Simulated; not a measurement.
# ScGe2, r2SCAN: a self-consistent calculation at fixed positions

Program: an electronic-structure code (development build), plane waves with its own PAW datasets. The cell is a known structure type with other elements put in, at an estimated volume, with no exact symmetry. It was generated, and needn't be a real material.

## Input

Lengths are in Å, energies in eV and positions fractional. Keys for the starting density, mixing and convergence are left out.

```yaml
crystal:
  lattice:
    - [1.83795537, 3.2646776, -0.01969056]
    - [-1.85801753, 3.27626099, -0.05140502]
    - [0.03353448, -0.04340273, 3.91797313]
  atoms:
    - { symbol: Sc, position: [0.97002, 0.003835, 0.000368] }
    - { symbol: Ge, position: [0.332251, 0.360565, 0.490623] }
    - { symbol: Ge, position: [0.612298, 0.715001, 0.500945] }
kpoints:
  mp_grid: { grid: [6, 6, 5], shift: [0.5, 0.5, 0.0] }
magnetization:
  spin_polarized: false
scf:
  occupations: { method: methfessel_paxton, width: 0.0381 }
  lower_state_search: "off"
hamiltonian:
  pseudopotentials: { kind: paw }
  xc: r2scan
basis:
  ecutwfc: 500
```

## Result

- Free energy: -10745.2095 eV per cell, -3581.7365 eV per atom (its zero depends on the PAW datasets)
- Energy extrapolated to zero smearing: -10745.2095 eV per cell
- Valence electrons: 39
- k-points at the start of the run: 90
- Spin: not polarised

Electrons near each atom are the smooth valence density's integral over a sphere (radii in Å: Sc 1.40, Ge 1.40). The spheres may overlap, only waves up to 11 Å⁻¹ are summed, and the values aren't ionic charges.

| Atom | Electrons |
|---|---|
| Sc 1 | 9.60 |
| Ge 2 | 14.03 |
| Ge 3 | 14.02 |

Long-wave Fourier components of the smooth valence density, as its integral over the cell times exp(-iG·r), in electrons:

| h k l | d, Å | Re | Im |
|---|---|---|---|
| 0 0 1 | 3.917 | -14.4 | -0.60 |
| 1 1 0 | 3.270 | -1.64 | 1.67 |
| 0 1 0 | 3.225 | -1.96 | 1.96 |
| 1 0 0 | 3.209 | -6.12 | -0.98 |
| 1 1 -1 | 2.538 | 11.9 | 0.32 |
| 0 1 -1 | 2.522 | 13.3 | -2.24 |
| 1 0 1 | 2.487 | 15.5 | 3.08 |
| 1 1 1 | 2.484 | 12.7 | 0.58 |
| 1 0 -1 | 2.478 | 16.4 | 2.68 |
| 0 1 1 | 2.459 | 12.1 | -1.61 |
| 0 0 2 | 1.958 | 18.2 | 0.74 |
| 1 2 0 | 1.883 | 16.9 | -3.58 |
| 2 1 0 | 1.873 | 16.7 | 2.75 |
| 1 -1 0 | 1.848 | 15.7 | 6.06 |

This state isn't known to be the ground state.
